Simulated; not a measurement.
# Cu5Zr, PBE: a self-consistent calculation at fixed positions

Program: an electronic-structure code (development build), plane waves with its own PAW datasets. The cell matches entry 1524372 of the Crystallography Open Database, at 0.992 times its volume per atom.

## Input

Lengths are in Å, energies in eV and positions fractional. Keys for the starting density, mixing and convergence are left out.

```yaml
crystal:
  lattice:
    - [0.0, 3.42521708, 3.42521708]
    - [3.42521708, 0.0, 3.42521708]
    - [3.42521708, 3.42521708, 0.0]
  atoms:
    - { symbol: Cu, position: [0.25, 0.25, 0.25], spin: 1.0 }
    - { symbol: Cu, position: [0.625, 0.625, 0.625], spin: -1.0 }
    - { symbol: Cu, position: [0.125, 0.625, 0.625], spin: 1.0 }
    - { symbol: Cu, position: [0.625, 0.625, 0.125], spin: -1.0 }
    - { symbol: Cu, position: [0.625, 0.125, 0.625], spin: 1.0 }
    - { symbol: Zr, position: [0.0, 0.0, 0.0] }
kpoints:
  mp_grid: { grid: [5, 5, 5], shift: [0.0, 0.0, 0.0] }
magnetization:
  spin_polarized: true
scf:
  occupations: { method: cold, width: 0.0246 }
hamiltonian:
  pseudopotentials: { kind: paw }
  xc: pbe
basis:
  ecutwfc: 420
```

## Result

- Free energy: -37310.4562 eV per cell, -6218.4094 eV per atom (its zero depends on the PAW datasets)
- Energy extrapolated to zero smearing: -37310.4561 eV per cell
- Valence electrons: 107
- k-points at the start of the run: 27
- Spin: collinear
- Total spin moment of the cell: about -0.3 μB

Electrons near each atom are the smooth valence density's integral over a sphere (radii in Å: Cu 1.40, Zr 1.40). The spheres may overlap, only waves up to 11 Å⁻¹ are summed, and the values aren't ionic charges. The spin moments are the program's own, from other spheres that don't overlap.

| Atom | Electrons | Spin moment, μB |
|---|---|---|
| Cu 1 | 18.50 | -0.02 |
| Cu 2 | 18.95 | -0.04 |
| Cu 3 | 18.95 | -0.04 |
| Cu 4 | 18.95 | -0.04 |
| Cu 5 | 18.95 | -0.04 |
| Zr 6 | 9.98 | -0.04 |

Long-wave Fourier components of the smooth valence density, as its integral over the cell times exp(-iG·r), in electrons:

| h k l | d, Å | Re | Im |
|---|---|---|---|
| 0 0 1 | 3.955 | -15.2 | 6.69 |
| 0 1 0 | 3.955 | -15.2 | 6.69 |
| 1 0 0 | 3.955 | -15.2 | 6.69 |
| 1 1 1 | 3.955 | -15.2 | -6.69 |
| 0 1 1 | 3.425 | -8.64 | 0.00 |
| 1 0 1 | 3.425 | -8.64 | 0.00 |
| 1 1 0 | 3.425 | -8.64 | 0.00 |
| 1 2 1 | 2.422 | 17.4 | 0.00 |
| 2 1 1 | 2.422 | 17.4 | 0.00 |
| 0 1 -1 | 2.422 | 17.4 | 0.00 |
| 1 0 -1 | 2.422 | 17.4 | 0.00 |
| 1 1 2 | 2.422 | 17.4 | 0.00 |
| 1 -1 0 | 2.422 | 17.4 | 0.00 |
| 0 1 2 | 2.066 | 19.8 | 28.0 |

This state isn't known to be the ground state.
